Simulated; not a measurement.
# I2Ba2H2, r2SCAN: a self-consistent calculation at fixed positions

Program: an electronic-structure code (development build), plane waves with its own PAW datasets. The cell is a slab in vacuum. It was generated, and needn't be a real material.

## Input

Lengths are in Å, energies in eV and positions fractional. Keys for the starting density, mixing and convergence are left out.

```yaml
crystal:
  lattice:
    - [7.416542, 0.0, 0.0]
    - [0.120712, -4.488732, 0.0]
    - [0.0, 0.0, 19.58680534]
  atoms:
    - { symbol: I, position: [0.645335, 0.252389, 0.43396561] }
    - { symbol: I, position: [0.33793, 0.74362, 0.55290604] }
    - { symbol: Ba, position: [0.143857, 0.261775, 0.44796881] }
    - { symbol: Ba, position: [0.805632, 0.781084, 0.56603439] }
    - { symbol: H, position: [0.030969, 0.334946, 0.55777369] }
    - { symbol: H, position: [0.961138, 0.730973, 0.45641663] }
kpoints:
  mp_grid: { grid: [3, 4, 1], shift: [0.0, 0.5, 0.0] }
magnetization:
  spin_polarized: false
scf:
  occupations: { method: fermi_dirac }
  lower_state_search: "off"
hamiltonian:
  pseudopotentials: { kind: paw }
  xc: r2scan
efield:
  axis: 3
  dipole_correction: true
basis:
  ecutwfc: 500
```

## Result

- Free energy: -27023.0284 eV per cell, -4503.8381 eV per atom (its zero depends on the PAW datasets)
- Energy extrapolated to zero smearing: -27023.0284 eV per cell
- Valence electrons: 56
- k-points at the start of the run: 6
- Spin: not polarised

Electrons near each atom are the smooth valence density's integral over a sphere (radii in Å: I 1.40, Ba 1.40, H 0.66). The spheres may overlap, only waves up to 11 Å⁻¹ are summed, and the values aren't ionic charges.

| Atom | Electrons |
|---|---|
| I 1 | 15.13 |
| I 2 | 15.17 |
| Ba 3 | 7.36 |
| Ba 4 | 7.33 |
| H 5 | 0.64 |
| H 6 | 0.65 |

Long-wave Fourier components of the smooth valence density, as the integral over the cell of the density times exp(-iG·r), in electrons:

| h k l | d, Å | Re | Im |
|---|---|---|---|
| 0 0 1 | 19.587 | -51.2 | -0.45 |
| 0 0 2 | 9.793 | 38.4 | 0.68 |
| 1 0 0 | 7.414 | -8.02 | 0.32 |
| 1 0 1 | 6.934 | 12.0 | 1.11 |
| 1 0 -1 | 6.934 | 2.52 | -0.53 |
| 0 0 3 | 6.529 | -21.1 | -0.56 |
| 1 0 2 | 5.911 | -13.9 | -3.02 |
| 1 0 -2 | 5.911 | 3.37 | -0.63 |
| 1 0 3 | 4.900 | 13.5 | 4.51 |
| 1 0 -3 | 4.900 | -8.50 | 2.71 |
| 0 0 4 | 4.897 | 3.84 | 0.04 |
| 0 1 0 | 4.489 | -0.66 | 0.02 |
| 0 1 1 | 4.375 | -12.3 | 0.05 |
| 0 1 -1 | 4.375 | 13.6 | -0.59 |

This state isn't known to be the ground state.
